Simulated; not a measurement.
# O6EuTa2, r2SCAN: a self-consistent calculation at fixed positions

Program: an electronic-structure code (development build), plane waves with its own PAW datasets. The cell is disordered. It was generated, and needn't be a real material.

## Input

Lengths are in Å, energies in eV and positions fractional. Keys for the starting density, mixing and convergence are left out.

```yaml
crystal:
  lattice:
    - [4.978127, -0.349222, -0.853277]
    - [-0.602218, 5.068543, -1.642893]
    - [0.681329, -0.251546, 5.026761]
  atoms:
    - { symbol: O, position: [0.078006, 0.653443, 0.550727] }
    - { symbol: O, position: [0.220295, 0.407461, 0.637125] }
    - { symbol: O, position: [0.315549, 0.301542, 0.286637] }
    - { symbol: O, position: [0.13987, 0.984819, 0.55612] }
    - { symbol: Eu, position: [0.620168, 0.831898, 0.572706] }
    - { symbol: O, position: [0.548491, 0.331404, 0.623416] }
    - { symbol: O, position: [0.468625, 0.462527, 0.072485] }
    - { symbol: Ta, position: [0.20864, 0.812856, 0.054115] }
    - { symbol: Ta, position: [0.820889, 0.237914, 0.223783] }
kpoints:
  mp_grid: { grid: [4, 4, 4], shift: [0.5, 0.5, 0.0] }
magnetization:
  spin_polarized: false
scf:
  occupations: { method: fermi_dirac, width: 0.1042 }
  lower_state_search: standard
hamiltonian:
  pseudopotentials: { kind: paw }
  xc: r2scan
basis:
  ecutwfc: 500
```

## Result

- Free energy: -32055.6151 eV per cell, -3561.7350 eV per atom (its zero depends on the PAW datasets)
- Energy extrapolated to zero smearing: -32055.4905 eV per cell
- Valence electrons: 79
- k-points at the start of the run: 32
- Spin: not polarised

Electrons near each atom are the smooth valence density's integral over a sphere (radii in Å: O 0.95, Eu 1.40, Ta 1.40). The spheres may overlap, only waves up to 11 Å⁻¹ are summed, and the values aren't ionic charges.

| Atom | Electrons |
|---|---|
| O 1 | 5.56 |
| O 2 | 5.47 |
| O 3 | 5.49 |
| O 4 | 5.47 |
| Eu 5 | 14.63 |
| O 6 | 5.47 |
| O 7 | 5.46 |
| Ta 8 | 10.68 |
| Ta 9 | 10.69 |

Long-wave Fourier components of the smooth valence density, as the integral over the cell of the density times exp(-iG·r), in electrons:

| h k l | d, Å | Re | Im |
|---|---|---|---|
| 1 0 0 | 5.006 | -6.45 | -7.61 |
| 0 1 0 | 4.939 | -0.57 | 1.75 |
| 0 0 1 | 4.712 | -14.7 | -2.92 |
| 0 1 -1 | 4.301 | 8.45 | -3.10 |
| 1 -1 0 | 3.804 | 0.57 | 2.95 |
| 1 0 -1 | 3.583 | 0.63 | -1.11 |
| 1 -1 1 | 3.348 | -6.51 | -2.21 |
| 1 0 1 | 3.297 | 2.09 | -7.65 |
| 1 1 0 | 3.285 | 7.43 | 6.20 |
| 1 1 -1 | 3.183 | 20.1 | 7.40 |
| 0 1 1 | 2.911 | -11.7 | -1.96 |
| 1 -1 -1 | 2.681 | -3.50 | -7.73 |
| 0 2 -1 | 2.625 | 5.27 | -10.3 |
| 0 1 -2 | 2.522 | -0.43 | 17.3 |

This state isn't known to be the ground state. Spin polarisation was switched off, and a magnetic state may lie much lower.
